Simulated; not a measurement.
# Ru4Nd2, PBE: a self-consistent calculation at fixed positions

Program: an electronic-structure code (development build), plane waves with its own PAW datasets. The cell is a known structure type with other elements put in, then strained and with its atoms displaced. It was generated, and needn't be a real material.

## Input

Lengths are in Å, energies in eV and positions fractional. Keys for the starting density, mixing and convergence are left out.

```yaml
crystal:
  lattice:
    - [0.040435, 3.917374, 3.877887]
    - [3.993726, -0.05465, 3.972972]
    - [3.884745, 3.903478, 0.054331]
  atoms:
    - { symbol: Ru, position: [0.62051, 0.613613, 0.620087], spin: 2.0 }
    - { symbol: Ru, position: [0.115039, 0.622598, 0.634305], spin: 2.0 }
    - { symbol: Ru, position: [0.640133, 0.639264, 0.114057], spin: 2.0 }
    - { symbol: Ru, position: [0.618375, 0.115208, 0.654556], spin: 2.0 }
    - { symbol: Nd, position: [0.983119, 0.985448, 0.019907], spin: 3.0 }
    - { symbol: Nd, position: [0.234575, 0.262979, 0.261566], spin: 3.0 }
kpoints:
  mp_grid: { grid: [4, 4, 4], shift: [0.5, 0.5, 0.0] }
magnetization:
  spin_polarized: true
scf:
  occupations: { method: methfessel_paxton, width: 0.0305 }
hamiltonian:
  pseudopotentials: { kind: paw }
  xc: pbe
basis:
  ecutwfc: 420
```

## Result

- Free energy: -38177.0274 eV per cell, -6362.8379 eV per atom (its zero depends on the PAW datasets)
- Energy extrapolated to zero smearing: -38177.0275 eV per cell
- Valence electrons: 92
- k-points at the start of the run: 32
- Spin: collinear
- Total spin moment of the cell: about 5.1 μB

Electrons near each atom are the smooth valence density's integral over a sphere (radii in Å: Ru 1.40, Nd 1.40). The spheres may overlap, only waves up to 11 Å⁻¹ are summed, and the values aren't ionic charges. The spin moments are the program's own, from other spheres that don't overlap.

| Atom | Electrons | Spin moment, μB |
|---|---|---|
| Ru 1 | 15.05 | -0.34 |
| Ru 2 | 15.05 | -0.36 |
| Ru 3 | 15.08 | -0.39 |
| Ru 4 | 15.03 | -0.39 |
| Nd 5 | 11.60 | 3.13 |
| Nd 6 | 11.59 | 3.15 |

Long-wave Fourier components of the smooth valence density, as its integral over the cell times exp(-iG·r), in electrons:

| h k l | d, Å | Re | Im |
|---|---|---|---|
| 0 1 0 | 4.624 | -8.48 | 9.74 |
| 1 1 1 | 4.539 | -10.5 | -4.75 |
| 1 0 0 | 4.476 | -6.51 | 10.0 |
| 0 0 1 | 4.455 | -6.34 | 9.40 |
| 1 0 1 | 3.937 | -0.74 | -0.26 |
| 0 1 1 | 3.916 | 2.51 | 1.03 |
| 1 1 0 | 3.896 | -3.29 | 1.74 |
| 1 2 1 | 2.816 | 11.8 | -3.05 |
| 1 -1 0 | 2.801 | 11.7 | 0.46 |
| 0 1 -1 | 2.783 | 11.9 | 1.46 |
| 2 1 1 | 2.756 | 11.4 | -3.11 |
| 1 1 2 | 2.753 | 11.3 | -4.80 |
| 1 0 -1 | 2.711 | 11.0 | 4.58 |
| 0 2 1 | 2.400 | 15.4 | 16.5 |

This state isn't known to be the ground state. An open f shell has many self-consistent states, and a run often ends in a higher one.
